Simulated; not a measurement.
# Cl6K2Ti, r2SCAN: a self-consistent calculation at fixed positions

Program: an electronic-structure code (development build), plane waves with its own PAW datasets. The cell is a slab in vacuum. It was generated, and needn't be a real material.

## Input

Lengths are in Å, energies in eV and positions fractional. Keys for the starting density, mixing and convergence are left out.

```yaml
crystal:
  lattice:
    - [6.700097, 0.0, 0.0]
    - [3.306186, 5.784715, 0.0]
    - [0.0, 0.0, 19.86456176]
  atoms:
    - { symbol: Cl, position: [0.469127, 0.038887, 0.57210232] }
    - { symbol: Cl, position: [0.311968, 0.32509, 0.43635616] }
    - { symbol: Cl, position: [0.835087, 0.331098, 0.43278989] }
    - { symbol: Cl, position: [0.999794, 0.010467, 0.57055279] }
    - { symbol: Cl, position: [0.000683, 0.490814, 0.57052059] }
    - { symbol: Cl, position: [0.326672, 0.858305, 0.44184085] }
    - { symbol: K, position: [0.510574, 0.518783, 0.57122532] }
    - { symbol: K, position: [0.846029, 0.840597, 0.42789769] }
    - { symbol: Ti, position: [0.140289, 0.17406, 0.50227688] }
kpoints:
  mp_grid: { grid: [3, 3, 1], shift: [0.0, 0.5, 0.0] }
magnetization:
  spin_polarized: false
scf:
  occupations: { method: fermi_dirac }
  lower_state_search: "off"
hamiltonian:
  pseudopotentials: { kind: paw }
  xc: r2scan
efield:
  axis: 3
  dipole_correction: true
basis:
  ecutwfc: 500
```

## Result

- Free energy: -12108.1604 eV per cell, -1345.3512 eV per atom (its zero depends on the PAW datasets)
- Energy extrapolated to zero smearing: -12108.1604 eV per cell
- Valence electrons: 72
- k-points at the start of the run: 5
- Spin: not polarised

Electrons near each atom are the smooth valence density's integral over a sphere (radii in Å: Cl 1.28, K 1.40, Ti 1.40). The spheres may overlap, only waves up to 11 Å⁻¹ are summed, and the values aren't ionic charges.

| Atom | Electrons |
|---|---|
| Cl 1 | 6.27 |
| Cl 2 | 6.30 |
| Cl 3 | 6.30 |
| Cl 4 | 6.30 |
| Cl 5 | 6.29 |
| Cl 6 | 6.33 |
| K 7 | 7.80 |
| K 8 | 7.79 |
| Ti 9 | 11.45 |

Long-wave Fourier components of the smooth valence density, as its integral over the cell times exp(-iG·r), in electrons:

| h k l | d, Å | Re | Im |
|---|---|---|---|
| 0 0 1 | 19.865 | -65.5 | 1.12 |
| 0 0 2 | 9.932 | 48.0 | -1.65 |
| 0 0 3 | 6.622 | -24.9 | 1.33 |
| 1 0 0 | 5.817 | 7.24 | -8.11 |
| 0 1 0 | 5.785 | 5.18 | -9.98 |
| 1 1 0 | 5.779 | -4.17 | -10.3 |
| 1 0 1 | 5.583 | -5.93 | 6.49 |
| 1 0 -1 | 5.583 | -8.01 | 9.80 |
| 0 1 1 | 5.554 | -4.25 | 8.44 |
| 0 1 -1 | 5.554 | -5.84 | 11.0 |
| 1 1 1 | 5.549 | 5.48 | 11.2 |
| 1 1 -1 | 5.549 | 2.51 | 9.12 |
| 1 0 2 | 5.019 | 4.53 | -5.37 |
| 1 0 -2 | 5.019 | 7.97 | -11.1 |

This state isn't known to be the ground state.
